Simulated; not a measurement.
# F2Sr2Se2Cu2, LDA: a self-consistent calculation at fixed positions

Program: an electronic-structure code (development build), plane waves with its own PAW datasets. The cell is disordered. It was generated, and needn't be a real material.

## Input

Lengths are in Å, energies in eV and positions fractional. Keys for the starting density, mixing and convergence are left out.

```yaml
crystal:
  lattice:
    - [6.276541, 0.670144, -0.318584]
    - [0.492551, 4.74421, -0.324246]
    - [-0.524086, -0.511486, 5.022525]
  atoms:
    - { symbol: F, position: [0.799403, 0.306459, 0.230148] }
    - { symbol: F, position: [0.968513, 0.666906, 0.581573] }
    - { symbol: Sr, position: [0.431589, 0.548248, 0.981135] }
    - { symbol: Sr, position: [0.463282, 0.095412, 0.429669] }
    - { symbol: Se, position: [0.794646, 0.394261, 0.668423] }
    - { symbol: Se, position: [0.035496, 0.00679, 0.445983] }
    - { symbol: Cu, position: [0.128655, 0.149818, 0.945289] }
    - { symbol: Cu, position: [0.897921, 0.788066, 0.995976] }
kpoints:
  mp_grid: { grid: [3, 4, 4], shift: [0.0, 0.5, 0.0] }
magnetization:
  spin_polarized: false
scf:
  occupations: { method: fermi_dirac }
  lower_state_search: "off"
hamiltonian:
  pseudopotentials: { kind: paw }
  xc: lda
basis:
  ecutwfc: 420
```

## Result

- Free energy: -32350.6685 eV per cell, -4043.8336 eV per atom (its zero depends on the PAW datasets)
- Energy extrapolated to zero smearing: -32350.6159 eV per cell
- Valence electrons: 104
- k-points at the start of the run: 24
- Spin: not polarised

Electrons near each atom are the smooth valence density's integral over a sphere (radii in Å: F 0.96, Sr 1.40, Se 1.40, Cu 1.40). The spheres may overlap, only waves up to 11 Å⁻¹ are summed, and the values aren't ionic charges.

| Atom | Electrons |
|---|---|
| F 1 | 6.70 |
| F 2 | 6.72 |
| Sr 3 | 8.13 |
| Sr 4 | 8.20 |
| Se 5 | 15.37 |
| Se 6 | 15.28 |
| Cu 7 | 18.55 |
| Cu 8 | 18.51 |

Long-wave Fourier components of the smooth valence density, as its integral over the cell times exp(-iG·r), in electrons:

| h k l | d, Å | Re | Im |
|---|---|---|---|
| 1 0 0 | 6.125 | 37.9 | 10.9 |
| 0 0 1 | 4.952 | 9.60 | 8.09 |
| 0 1 0 | 4.621 | 10.6 | -8.42 |
| 1 0 -1 | 4.123 | 8.20 | -12.2 |
| 1 1 0 | 4.074 | 8.88 | -12.5 |
| 0 1 -1 | 3.661 | -2.29 | 18.0 |
| 1 0 1 | 3.626 | 2.39 | -0.39 |
| 1 1 -1 | 3.549 | -16.4 | 7.45 |
| 1 -1 0 | 3.396 | 21.7 | -23.0 |
| 0 1 1 | 3.153 | 0.16 | -3.99 |
| 2 0 0 | 3.063 | 11.6 | 11.3 |
| 1 1 1 | 2.856 | -0.63 | -1.93 |
| 1 -1 1 | 2.850 | 30.0 | 7.75 |
| 2 1 0 | 2.807 | -3.98 | -0.94 |

This state isn't known to be the ground state.
